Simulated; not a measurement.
# InCs2Br6K, r2SCAN with spin-orbit coupling: a self-consistent calculation at fixed positions

Program: an electronic-structure code (development build), plane waves with its own PAW datasets. The cell is a known structure type with other elements put in, at an estimated volume. It was generated, and needn't be a real material.

## Input

Lengths are in Å, energies in eV and positions fractional. Keys for the starting density, mixing and convergence are left out.

```yaml
crystal:
  lattice:
    - [0.0, 5.523326, 5.523326]
    - [5.523326, 0.0, 5.523326]
    - [5.523326, 5.523326, 0.0]
  atoms:
    - { symbol: In, position: [0.5, 0.5, 0.5] }
    - { symbol: Cs, position: [0.25, 0.25, 0.25] }
    - { symbol: Cs, position: [0.75, 0.75, 0.75] }
    - { symbol: Br, position: [0.73859, 0.26141, 0.26141] }
    - { symbol: Br, position: [0.26141, 0.73859, 0.26141] }
    - { symbol: Br, position: [0.26141, 0.73859, 0.73859] }
    - { symbol: Br, position: [0.73859, 0.26141, 0.73859] }
    - { symbol: Br, position: [0.26141, 0.26141, 0.73859] }
    - { symbol: Br, position: [0.73859, 0.73859, 0.26141] }
    - { symbol: K, position: [0.0, 0.0, 0.0] }
kpoints:
  mp_grid: { grid: [3, 3, 3], shift: [0.0, 0.0, 0.0] }
magnetization:
  noncollinear: true
  spin_orbit: true
scf:
  occupations: { method: cold, width: 0.0319 }
hamiltonian:
  pseudopotentials: { kind: paw_fr }
  xc: r2scan
basis:
  ecutwfc: 500
```

## Result

- Free energy: -35243.0729 eV per cell, -3524.3073 eV per atom (its zero depends on the PAW datasets)
- Energy extrapolated to zero smearing: -35243.0729 eV per cell
- Valence electrons: 82
- k-points at the start of the run: 4
- Spin: spinor wavefunctions, with every site's spin moment under 0.01 μB

Electrons near each atom are the smooth valence density's integral over a sphere (radii in Å: In 1.40, Cs 1.40, Br 1.40, K 1.40). The spheres may overlap, only waves up to 11 Å⁻¹ are summed, and the values aren't ionic charges.

| Atom | Electrons |
|---|---|
| In 1 | 11.37 |
| Cs 2 | 6.67 |
| Cs 3 | 6.67 |
| Br 4 | 6.16 |
| Br 5 | 6.16 |
| Br 6 | 6.16 |
| Br 7 | 6.16 |
| Br 8 | 6.16 |
| Br 9 | 6.16 |
| K 10 | 7.97 |

Long-wave Fourier components of the smooth valence density, as its integral over the cell times exp(-iG·r), in electrons:

| h k l | d, Å | Re | Im |
|---|---|---|---|
| 0 0 1 | 6.378 | -5.99 | 0.00 |
| 0 1 0 | 6.378 | -5.99 | 0.00 |
| 1 0 0 | 6.378 | -5.99 | 0.00 |
| 1 1 1 | 6.378 | -5.99 | 0.00 |
| 0 1 1 | 5.523 | 16.5 | 0.00 |
| 1 0 1 | 5.523 | 16.5 | 0.00 |
| 1 1 0 | 5.523 | 16.5 | 0.00 |
| 0 1 -1 | 3.906 | 15.8 | 0.00 |
| 1 0 -1 | 3.906 | 15.8 | 0.00 |
| 1 1 2 | 3.906 | 15.8 | 0.00 |
| 1 2 1 | 3.906 | 15.8 | 0.00 |
| 1 -1 0 | 3.906 | 15.8 | 0.00 |
| 2 1 1 | 3.906 | 15.8 | 0.00 |
| 0 1 2 | 3.331 | -2.10 | 0.00 |

This state isn't known to be the ground state.
